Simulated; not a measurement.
# Fe2Co2P2, revPBE with spin-orbit coupling: a self-consistent calculation at fixed positions

Program: an electronic-structure code (development build), plane waves with its own PAW datasets. The cell is a known structure type with other elements put in, then strained and with its atoms displaced. It was generated, and needn't be a real material.

## Input

Lengths are in Å, energies in eV and positions fractional. Keys for the starting density, mixing and convergence are left out.

```yaml
crystal:
  lattice:
    - [3.656795, 0.047188, 0.037672]
    - [0.047188, 3.61099, -0.099582]
    - [0.061473, -0.162499, 5.830819]
  atoms:
    - { symbol: Fe, position: [0.960228, 0.935147, 0.97682], spin: 4, spin_axis: [0.01054, -0.02786, 0.99956] }
    - { symbol: Fe, position: [0.559228, 0.543539, 0.994819], spin: 4, spin_axis: [0.01054, -0.02786, 0.99956] }
    - { symbol: Co, position: [0.522256, 0.970855, 0.751008], spin: 3, spin_axis: [0.01054, -0.02786, 0.99956] }
    - { symbol: Co, position: [0.013854, 0.462239, 0.235353], spin: 3, spin_axis: [0.01054, -0.02786, 0.99956] }
    - { symbol: P, position: [0.531316, 0.998886, 0.224654] }
    - { symbol: P, position: [0.976697, 0.515122, 0.738758] }
kpoints:
  mp_grid: { grid: [5, 5, 3], shift: [0.0, 0.5, 0.0] }
magnetization:
  noncollinear: true
  spin_orbit: true
scf:
  occupations: { method: cold, width: 0.0104 }
hamiltonian:
  pseudopotentials: { kind: paw_fr }
  xc: revpbe
basis:
  ecutwfc: 420
```

## Result

- Free energy: -20741.1118 eV per cell, -3456.8520 eV per atom (its zero depends on the PAW datasets)
- Energy extrapolated to zero smearing: -20741.1117 eV per cell
- Valence electrons: 76
- k-points at the start of the run: 75
- Spin: spinor wavefunctions
- Total spin moment of the cell: about (-1.6, -4.0, 1.3) μB

Electrons near each atom are the smooth valence density's integral over a sphere (radii in Å: Fe 1.40, Co 1.39, P 1.39). The spheres may overlap, only waves up to 11 Å⁻¹ are summed, and the values aren't ionic charges. The spin moments are the program's own, under a smooth weight round each atom that overlaps its neighbours', so an atom can show some of a neighbour's spin and they needn't add up to the total.

| Atom | Electrons | Spin moment (x, y, z), μB |
|---|---|---|
| Fe 1 | 17.38 | -0.36, -0.91, 0.30 |
| Fe 2 | 17.31 | -0.36, -0.87, 0.29 |
| Co 3 | 17.16 | -0.44, -1.10, 0.36 |
| Co 4 | 16.88 | -0.47, -1.15, 0.38 |
| P 5 | 5.21 | -0.01, -0.03, 0.01 |
| P 6 | 5.29 | -0.01, -0.04, 0.01 |

Long-wave Fourier components of the smooth valence density, as its integral over the cell times exp(-iG·r), in electrons:

| h k l | d, Å | Re | Im |
|---|---|---|---|
| 0 0 1 | 5.823 | 30.7 | 2.68 |
| 1 0 0 | 3.655 | 0.59 | 9.41 |
| 0 1 0 | 3.606 | -0.41 | 8.00 |
| 0 1 -1 | 3.145 | 5.11 | -14.9 |
| 1 0 1 | 3.127 | -2.41 | -13.2 |
| 1 0 -1 | 3.066 | 4.37 | 27.4 |
| 0 1 1 | 2.992 | -7.48 | 29.7 |
| 0 0 2 | 2.912 | -5.68 | 1.14 |
| 1 1 0 | 2.602 | -8.86 | -1.98 |
| 1 -1 0 | 2.533 | -3.33 | 4.63 |
| 1 1 -1 | 2.398 | 15.9 | -1.27 |
| 1 -1 1 | 2.371 | 18.7 | -0.40 |
| 1 1 1 | 2.354 | 12.4 | 1.07 |
| 0 1 -2 | 2.330 | 0.70 | 2.73 |

This state isn't known to be the ground state.
